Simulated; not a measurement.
# Sn2B4O8F2, r2SCAN: a self-consistent calculation at fixed positions

Program: an electronic-structure code (development build), plane waves with its own PAW datasets. The cell is a known structure type with other elements put in, at an estimated volume. It was generated, and needn't be a real material.

## Input

Lengths are in Å, energies in eV and positions fractional. Keys for the starting density, mixing and convergence are left out.

```yaml
crystal:
  lattice:
    - [4.308432, 0.0, 0.0]
    - [-1.600883, 6.057793, 0.0]
    - [-0.620436, -0.525848, 6.896428]
  atoms:
    - { symbol: Sn, position: [0.3818, 0.5996, 0.29303] }
    - { symbol: Sn, position: [0.6182, 0.4004, 0.70697] }
    - { symbol: B, position: [0.024, 0.95, 0.288] }
    - { symbol: B, position: [0.976, 0.05, 0.712] }
    - { symbol: O, position: [0.35, 0.967, 0.2961] }
    - { symbol: O, position: [0.65, 0.033, 0.7039] }
    - { symbol: F, position: [0.537, 0.249, 0.0955] }
    - { symbol: F, position: [0.463, 0.751, 0.9045] }
    - { symbol: O, position: [0.826, 0.743, 0.2816] }
    - { symbol: O, position: [0.174, 0.257, 0.7184] }
    - { symbol: B, position: [0.61, 0.172, 0.278] }
    - { symbol: B, position: [0.39, 0.828, 0.722] }
    - { symbol: O, position: [0.581, 0.346, 0.4222] }
    - { symbol: O, position: [0.419, 0.654, 0.5778] }
    - { symbol: O, position: [0.911, 0.13, 0.293] }
    - { symbol: O, position: [0.089, 0.87, 0.707] }
kpoints:
  mp_grid: { grid: [4, 3, 3], shift: [0.0, 0.5, 0.0] }
magnetization:
  spin_polarized: false
scf:
  occupations: { method: fermi_dirac, width: 0.0477 }
  lower_state_search: "off"
hamiltonian:
  pseudopotentials: { kind: paw }
  xc: r2scan
basis:
  ecutwfc: 500
```

## Result

- Free energy: -18880.0272 eV per cell, -1180.0017 eV per atom (its zero depends on the PAW datasets)
- Energy extrapolated to zero smearing: -18880.0161 eV per cell
- Valence electrons: 102
- k-points at the start of the run: 19
- Spin: not polarised

Electrons near each atom are the smooth valence density's integral over a sphere (radii in Å: Sn 1.40, B 1.15, O 0.95, F 0.96). The spheres may overlap, only waves up to 11 Å⁻¹ are summed, and the values aren't ionic charges.

| Atom | Electrons |
|---|---|
| Sn 1 | 12.46 |
| Sn 2 | 12.46 |
| B 3 | 5.55 |
| B 4 | 5.55 |
| O 5 | 6.03 |
| O 6 | 6.03 |
| F 7 | 6.85 |
| F 8 | 6.85 |
| O 9 | 5.98 |
| O 10 | 5.98 |
| B 11 | 5.42 |
| B 12 | 5.42 |
| O 13 | 5.91 |
| O 14 | 5.91 |
| O 15 | 6.12 |
| O 16 | 6.12 |

Long-wave Fourier components of the smooth valence density, as its integral over the cell times exp(-iG·r), in electrons:

| h k l | d, Å | Re | Im |
|---|---|---|---|
| 0 0 1 | 6.896 | -16.1 | 0.00 |
| 0 1 0 | 6.040 | -0.64 | 0.00 |
| 0 1 -1 | 4.725 | 0.44 | 0.00 |
| 0 1 1 | 4.382 | 7.37 | 0.00 |
| 1 0 0 | 4.142 | -27.4 | 0.00 |
| 1 -1 0 | 3.928 | 5.15 | 0.00 |
| 1 0 -1 | 3.729 | 0.80 | 0.00 |
| 1 -1 -1 | 3.491 | -6.33 | 0.00 |
| 0 0 2 | 3.448 | -36.2 | 0.00 |
| 1 0 1 | 3.396 | -0.78 | 0.00 |
| 1 -1 1 | 3.341 | -2.46 | 0.00 |
| 0 1 -2 | 3.098 | 2.79 | 0.00 |
| 1 1 0 | 3.063 | 26.2 | 0.00 |
| 0 2 0 | 3.020 | -9.93 | 0.00 |

This state isn't known to be the ground state.
